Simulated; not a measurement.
# Ni2LaSi2, r2SCAN: a self-consistent calculation at fixed positions

Program: an electronic-structure code (development build), plane waves with its own PAW datasets. The cell is strained, with displaced atoms. It was generated, and needn't be a real material.

## Input

Lengths are in Å, energies in eV and positions fractional. Keys for the starting density, mixing and convergence are left out.

```yaml
crystal:
  lattice:
    - [0.057965, 4.229853, 0.002416]
    - [4.324714, 0.057965, -0.019515]
    - [2.214403, 2.141053, -4.736901]
  atoms:
    - { symbol: Ni, position: [0.723143, 0.233276, 0.500562], spin: 2.0 }
    - { symbol: Ni, position: [0.321166, 0.774731, 0.453088], spin: 2.0 }
    - { symbol: La, position: [0.960577, 0.980539, 0.007419] }
    - { symbol: Si, position: [0.330937, 0.4206, 0.268242] }
    - { symbol: Si, position: [0.649852, 0.621641, 0.759887] }
kpoints:
  mp_grid: { grid: [5, 5, 4], shift: [0.5, 0.0, 0.5] }
magnetization:
  spin_polarized: true
scf:
  occupations: { method: fermi_dirac, width: 0.029 }
hamiltonian:
  pseudopotentials: { kind: paw }
  xc: r2scan
basis:
  ecutwfc: 500
```

## Result

- Free energy: -19236.3434 eV per cell, -3847.2687 eV per atom (its zero depends on the PAW datasets)
- Energy extrapolated to zero smearing: -19236.3395 eV per cell
- Valence electrons: 55
- k-points at the start of the run: 50
- Spin: collinear, with every site's spin moment under 0.01 μB

Electrons near each atom are the smooth valence density's integral over a sphere (radii in Å: Ni 1.38, La 1.40, Si 1.40). The spheres may overlap, only waves up to 11 Å⁻¹ are summed, and the values aren't ionic charges.

| Atom | Electrons |
|---|---|
| Ni 1 | 17.74 |
| Ni 2 | 17.83 |
| La 3 | 8.25 |
| Si 4 | 3.68 |
| Si 5 | 3.42 |

Long-wave Fourier components of the smooth valence density, as its integral over the cell times exp(-iG·r), in electrons:

| h k l | d, Å | Re | Im |
|---|---|---|---|
| 0 0 1 | 4.728 | -24.4 | -4.93 |
| 0 1 1 | 3.946 | 4.29 | 1.02 |
| 0 1 0 | 3.918 | 6.64 | 1.05 |
| 1 0 0 | 3.862 | -5.58 | 2.58 |
| 1 0 1 | 3.858 | 7.27 | 1.28 |
| 1 1 1 | 3.065 | -20.3 | 1.41 |
| 1 -1 0 | 2.983 | -20.9 | 3.99 |
| 1 1 2 | 2.579 | 27.6 | 3.97 |
| 1 1 0 | 2.565 | 25.0 | -2.67 |
| 0 1 2 | 2.558 | -0.25 | -1.36 |
| 0 1 -1 | 2.536 | -3.34 | 1.59 |
| 1 -1 -1 | 2.531 | 25.1 | -5.74 |
| 1 0 -1 | 2.529 | 14.2 | -2.15 |
| 1 0 2 | 2.526 | 3.16 | 0.33 |

This state isn't known to be the ground state.
